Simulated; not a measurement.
# Cd2Sb2S6, PBE: a self-consistent calculation at fixed positions

Program: an electronic-structure code (development build), plane waves with its own PAW datasets. The cell is a known structure type with other elements put in, at an estimated volume. It was generated, and needn't be a real material.

## Input

Lengths are in Å, energies in eV and positions fractional. Keys for the starting density, mixing and convergence are left out.

```yaml
crystal:
  lattice:
    - [3.226403, 5.588291, 0.0]
    - [-3.226403, 5.588291, 0.0]
    - [-3.226403, 1.86276, 6.735499]
  atoms:
    - { symbol: Cd, position: [0.3291, 0.3418, 0.9873] }
    - { symbol: Cd, position: [0.67128, 0.65744, 0.01394] }
    - { symbol: Sb, position: [0.0567, 0.8866, 0.17] }
    - { symbol: Sb, position: [0.9424, 0.1152, 0.8271] }
    - { symbol: S, position: [0.7651, 0.1362, 0.2603] }
    - { symbol: S, position: [0.0987, 0.5048, 0.2603] }
    - { symbol: S, position: [0.3965, 0.8384, 0.2603] }
    - { symbol: S, position: [0.2303, 0.8648, 0.7413] }
    - { symbol: S, position: [0.9049, 0.489, 0.7413] }
    - { symbol: S, position: [0.6061, 0.1636, 0.7413] }
kpoints:
  mp_grid: { grid: [4, 4, 3], shift: [0.0, 0.0, 0.5] }
magnetization:
  spin_polarized: false
scf:
  occupations: { method: fermi_dirac }
  lower_state_search: "off"
hamiltonian:
  pseudopotentials: { kind: paw }
  xc: pbe
basis:
  ecutwfc: 420
```

## Result

- Free energy: -34886.3829 eV per cell, -3488.6383 eV per atom (its zero depends on the PAW datasets)
- Energy extrapolated to zero smearing: -34886.3829 eV per cell
- Valence electrons: 106
- k-points at the start of the run: 26
- Spin: not polarised

Electrons near each atom are the smooth valence density's integral over a sphere (radii in Å: Cd 1.40, Sb 1.40, S 1.32). The spheres may overlap, only waves up to 11 Å⁻¹ are summed, and the values aren't ionic charges.

| Atom | Electrons |
|---|---|
| Cd 1 | 18.55 |
| Cd 2 | 18.54 |
| Sb 3 | 14.22 |
| Sb 4 | 14.34 |
| S 5 | 5.50 |
| S 6 | 5.51 |
| S 7 | 5.51 |
| S 8 | 5.55 |
| S 9 | 5.55 |
| S 10 | 5.55 |

Long-wave Fourier components of the smooth valence density, as its integral over the cell times exp(-iG·r), in electrons:

| h k l | d, Å | Re | Im |
|---|---|---|---|
| 0 0 1 | 6.736 | 46.7 | -0.02 |
| 0 1 1 | 5.386 | 7.74 | 0.09 |
| 1 0 0 | 5.386 | 7.73 | 0.07 |
| 1 1 0 | 5.386 | 7.73 | -0.07 |
| 0 1 0 | 4.890 | 0.98 | -0.37 |
| 1 0 -1 | 4.890 | 0.97 | -0.38 |
| 1 1 1 | 4.890 | 0.97 | 0.38 |
| 1 1 -1 | 3.747 | -10.7 | -0.29 |
| 0 1 2 | 3.747 | -10.7 | 0.30 |
| 1 0 1 | 3.747 | -10.7 | 0.29 |
| 0 0 2 | 3.368 | -0.71 | -0.23 |
| 0 1 -1 | 3.275 | -22.5 | -0.05 |
| 1 0 -2 | 3.275 | -22.5 | -0.05 |
| 1 1 2 | 3.275 | -22.5 | 0.05 |

This state isn't known to be the ground state.
